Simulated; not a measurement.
# Ca4Sr4Os4, r2SCAN: a self-consistent calculation at fixed positions

Program: an electronic-structure code (development build), plane waves with its own PAW datasets. The cell is a known structure type with other elements put in, at an estimated volume. It was generated, and needn't be a real material.

## Input

Lengths are in Å, energies in eV and positions fractional. Keys for the starting density, mixing and convergence are left out.

```yaml
crystal:
  lattice:
    - [8.030647, 0.0, 0.0]
    - [0.0, 4.892131, 0.0]
    - [0.0, 0.0, 9.078467]
  atoms:
    - { symbol: Ca, position: [0.1484, 0.25, 0.0731] }
    - { symbol: Ca, position: [0.3516, 0.75, 0.5731] }
    - { symbol: Ca, position: [0.6484, 0.25, 0.4269] }
    - { symbol: Ca, position: [0.8516, 0.75, 0.9269] }
    - { symbol: Sr, position: [0.0214, 0.25, 0.6785] }
    - { symbol: Sr, position: [0.4786, 0.75, 0.1785] }
    - { symbol: Sr, position: [0.5214, 0.25, 0.8215] }
    - { symbol: Sr, position: [0.9786, 0.75, 0.3215] }
    - { symbol: Os, position: [0.2655, 0.25, 0.3933] }
    - { symbol: Os, position: [0.2345, 0.75, 0.8933] }
    - { symbol: Os, position: [0.7655, 0.25, 0.1067] }
    - { symbol: Os, position: [0.7345, 0.75, 0.6067] }
kpoints:
  mp_grid: { grid: [3, 4, 2], shift: [0.0, 0.5, 0.5] }
magnetization:
  spin_polarized: false
scf:
  occupations: { method: fermi_dirac }
  lower_state_search: "off"
hamiltonian:
  pseudopotentials: { kind: paw }
  xc: r2scan
basis:
  ecutwfc: 500
```

## Result

- Free energy: -67089.5665 eV per cell, -5590.7972 eV per atom (its zero depends on the PAW datasets)
- Energy extrapolated to zero smearing: -67089.3140 eV per cell
- Valence electrons: 144
- k-points at the start of the run: 4
- Spin: not polarised

Electrons near each atom are the smooth valence density's integral over a sphere (radii in Å: Ca 1.40, Sr 1.40, Os 1.40). The spheres may overlap, only waves up to 11 Å⁻¹ are summed, and the values aren't ionic charges.

| Atom | Electrons |
|---|---|
| Ca 1 | 8.52 |
| Ca 2 | 8.52 |
| Ca 3 | 8.52 |
| Ca 4 | 8.52 |
| Sr 5 | 8.03 |
| Sr 6 | 8.03 |
| Sr 7 | 8.03 |
| Sr 8 | 8.03 |
| Os 9 | 14.67 |
| Os 10 | 14.67 |
| Os 11 | 14.67 |
| Os 12 | 14.67 |

Long-wave Fourier components of the smooth valence density, as its integral over the cell times exp(-iG·r), in electrons:

| h k l | d, Å | Re | Im |
|---|---|---|---|
| 1 0 1 | 6.015 | 8.51 | 0.00 |
| 1 0 -1 | 6.015 | 8.51 | 0.00 |
| 0 0 2 | 4.539 | 12.7 | 0.00 |
| 0 1 1 | 4.307 | -19.7 | 0.00 |
| 0 1 -1 | 4.307 | 19.7 | 0.00 |
| 2 0 0 | 4.015 | -30.1 | 0.00 |
| 1 0 2 | 3.952 | 24.9 | 0.00 |
| 1 0 -2 | 3.952 | -24.9 | 0.00 |
| 1 1 1 | 3.795 | 17.3 | 0.00 |
| 1 1 -1 | 3.795 | 17.3 | 0.00 |
| 1 -1 1 | 3.795 | -17.3 | 0.00 |
| 1 -1 -1 | 3.795 | -17.3 | 0.00 |
| 2 0 1 | 3.672 | -0.28 | 0.00 |
| 2 0 -1 | 3.672 | 0.28 | 0.00 |

This state isn't known to be the ground state.
